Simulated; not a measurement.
# TlSe2Co2Si2Ag2Sr, r2SCAN: a self-consistent calculation at fixed positions

Program: an electronic-structure code (development build), plane waves with its own PAW datasets. The cell is a stack of two films. It was generated, and needn't be a real material.

## Input

Lengths are in Å, energies in eV and positions fractional. Keys for the starting density, mixing and convergence are left out.

```yaml
crystal:
  lattice:
    - [6.457244, 0.097074, -0.01409]
    - [1.310522, 3.800528, -0.016514]
    - [-0.017146, -0.028727, 8.058848]
  atoms:
    - { symbol: Tl, position: [0.450304, 0.51095, 0.232368] }
    - { symbol: Se, position: [0.811233, 0.819531, 0.400597] }
    - { symbol: Se, position: [0.110128, 0.142626, 0.06586] }
    - { symbol: Co, position: [0.989387, 0.229064, 0.354443] }
    - { symbol: Co, position: [0.921952, 0.755494, 0.121732] }
    - { symbol: Si, position: [0.26055, 0.252964, 0.895548] }
    - { symbol: Si, position: [0.579466, 0.551498, 0.522835] }
    - { symbol: Ag, position: [0.489985, 0.604855, 0.832757] }
    - { symbol: Ag, position: [0.333567, 0.194856, 0.599277] }
    - { symbol: Sr, position: [0.915383, 0.898301, 0.709415] }
kpoints:
  mp_grid: { grid: [3, 5, 3], shift: [0.0, 0.0, 0.0] }
magnetization:
  spin_polarized: false
scf:
  occupations: { method: tetrahedron }
  lower_state_search: "off"
hamiltonian:
  pseudopotentials: { kind: paw }
  xc: r2scan
basis:
  ecutwfc: 500
```

## Result

- Free energy: -52712.7628 eV per cell, -5271.2763 eV per atom (its zero depends on the PAW datasets)
- Valence electrons: 135
- k-points at the start of the run: 23
- Spin: not polarised

Electrons near each atom are the smooth valence density's integral over a sphere (radii in Å: Tl 1.40, Se 1.40, Co 1.39, Si 1.40, Ag 1.40, Sr 1.40). The spheres may overlap, only waves up to 11 Å⁻¹ are summed, and the values aren't ionic charges.

| Atom | Electrons |
|---|---|
| Tl 1 | 11.33 |
| Se 2 | 15.48 |
| Se 3 | 15.74 |
| Co 4 | 16.69 |
| Co 5 | 16.63 |
| Si 6 | 4.51 |
| Si 7 | 3.51 |
| Ag 8 | 18.23 |
| Ag 9 | 18.23 |
| Sr 10 | 8.16 |

Long-wave Fourier components of the smooth valence density, as its integral over the cell times exp(-iG·r), in electrons:

| h k l | d, Å | Re | Im |
|---|---|---|---|
| 0 0 1 | 8.059 | -3.82 | -13.7 |
| 1 0 0 | 6.073 | 14.0 | -4.12 |
| 1 0 -1 | 4.854 | -9.64 | 24.8 |
| 1 0 1 | 4.846 | 17.2 | -39.1 |
| 0 0 2 | 4.029 | -4.87 | -2.69 |
| 1 1 0 | 3.850 | -4.29 | -3.71 |
| 0 1 0 | 3.780 | 3.10 | -0.28 |
| 1 1 -1 | 3.485 | 14.6 | -9.05 |
| 1 1 1 | 3.463 | 16.1 | -4.34 |
| 0 1 -1 | 3.432 | -7.74 | 15.6 |
| 0 1 1 | 3.413 | -8.02 | 10.6 |
| 1 0 -2 | 3.360 | 29.6 | 2.31 |
| 1 0 2 | 3.355 | -6.92 | -11.5 |
| 2 0 0 | 3.036 | 27.6 | 29.1 |

This state isn't known to be the ground state.
